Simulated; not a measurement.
# Tb4Sn2S10, PBE: a self-consistent calculation at fixed positions

Program: an electronic-structure code (development build), plane waves with its own PAW datasets. The cell is a slab in vacuum. It was generated, and needn't be a real material.

## Input

Lengths are in Å, energies in eV and positions fractional. Keys for the starting density, mixing and convergence are left out.

```yaml
crystal:
  lattice:
    - [7.844131, 0.0, 0.0]
    - [0.103706, 10.905587, 0.0]
    - [0.0, 0.0, 13.242064]
  atoms:
    - { symbol: Tb, position: [0.462606, 0.210131, 0.051767] }
    - { symbol: Tb, position: [0.503746, 0.842556, 0.085554] }
    - { symbol: Tb, position: [0.958892, 0.323318, 0.045162] }
    - { symbol: Tb, position: [0.005745, 0.683915, 0.069391] }
    - { symbol: Sn, position: [0.995243, 0.973746, 0.225608] }
    - { symbol: Sn, position: [0.491901, 0.508065, 0.226871] }
    - { symbol: S, position: [0.82309, 0.061893, 0.071484] }
    - { symbol: S, position: [0.169369, 0.913905, 0.07913] }
    - { symbol: S, position: [0.322423, 0.427248, 0.088276] }
    - { symbol: S, position: [0.66511, 0.598548, 0.074685] }
    - { symbol: S, position: [0.191524, 0.190135, 0.211193] }
    - { symbol: S, position: [0.812001, 0.778035, 0.231241] }
    - { symbol: S, position: [0.656131, 0.313002, 0.223277] }
    - { symbol: S, position: [0.303422, 0.719361, 0.232] }
    - { symbol: S, position: [0.483587, 0.027985, 0.228827] }
    - { symbol: S, position: [0.948866, 0.49139, 0.200408] }
kpoints:
  mp_grid: { grid: [3, 2, 1], shift: [0.5, 0.0, 0.0] }
magnetization:
  spin_polarized: false
scf:
  occupations: { method: fermi_dirac }
  lower_state_search: "off"
hamiltonian:
  pseudopotentials: { kind: paw }
  xc: pbe
basis:
  ecutwfc: 420
```

## Result

- Free energy: -60832.0986 eV per cell, -3802.0062 eV per atom (its zero depends on the PAW datasets)
- Energy extrapolated to zero smearing: -60830.3437 eV per cell
- Valence electrons: 164
- k-points at the start of the run: 4
- Spin: not polarised

Electrons near each atom are the smooth valence density's integral over a sphere (radii in Å: Tb 1.40, Sn 1.40, S 1.32). The spheres may overlap, only waves up to 11 Å⁻¹ are summed, and the values aren't ionic charges.

| Atom | Electrons |
|---|---|
| Tb 1 | 16.80 |
| Tb 2 | 16.79 |
| Tb 3 | 16.75 |
| Tb 4 | 16.80 |
| Sn 5 | 12.12 |
| Sn 6 | 12.16 |
| S 7 | 5.16 |
| S 8 | 5.32 |
| S 9 | 5.32 |
| S 10 | 5.21 |
| S 11 | 5.01 |
| S 12 | 5.14 |
| S 13 | 5.12 |
| S 14 | 5.09 |
| S 15 | 5.00 |
| S 16 | 5.09 |

Long-wave Fourier components of the smooth valence density, as the integral over the cell of the density times exp(-iG·r), in electrons:

| h k l | d, Å | Re | Im |
|---|---|---|---|
| 0 0 1 | 13.242 | 97.5 | -100 |
| 0 1 0 | 10.906 | -0.87 | 1.82 |
| 0 1 1 | 8.418 | 5.51 | -3.91 |
| 0 1 -1 | 8.418 | -8.89 | -2.49 |
| 1 0 0 | 7.844 | -1.24 | 0.35 |
| 1 0 1 | 6.749 | 1.31 | 3.96 |
| 1 0 -1 | 6.749 | 2.29 | -3.10 |
| 0 0 2 | 6.621 | 5.54 | -82.0 |
| 1 1 0 | 6.397 | -2.58 | 1.45 |
| 1 -1 0 | 6.339 | -1.16 | -9.66 |
| 1 1 1 | 5.760 | -14.1 | -7.57 |
| 1 1 -1 | 5.760 | -15.8 | 8.77 |
| 1 -1 1 | 5.718 | -19.9 | -14.9 |
| 1 -1 -1 | 5.718 | -7.97 | 4.51 |

This state isn't known to be the ground state. Spin polarisation was switched off, and a magnetic state may lie much lower.
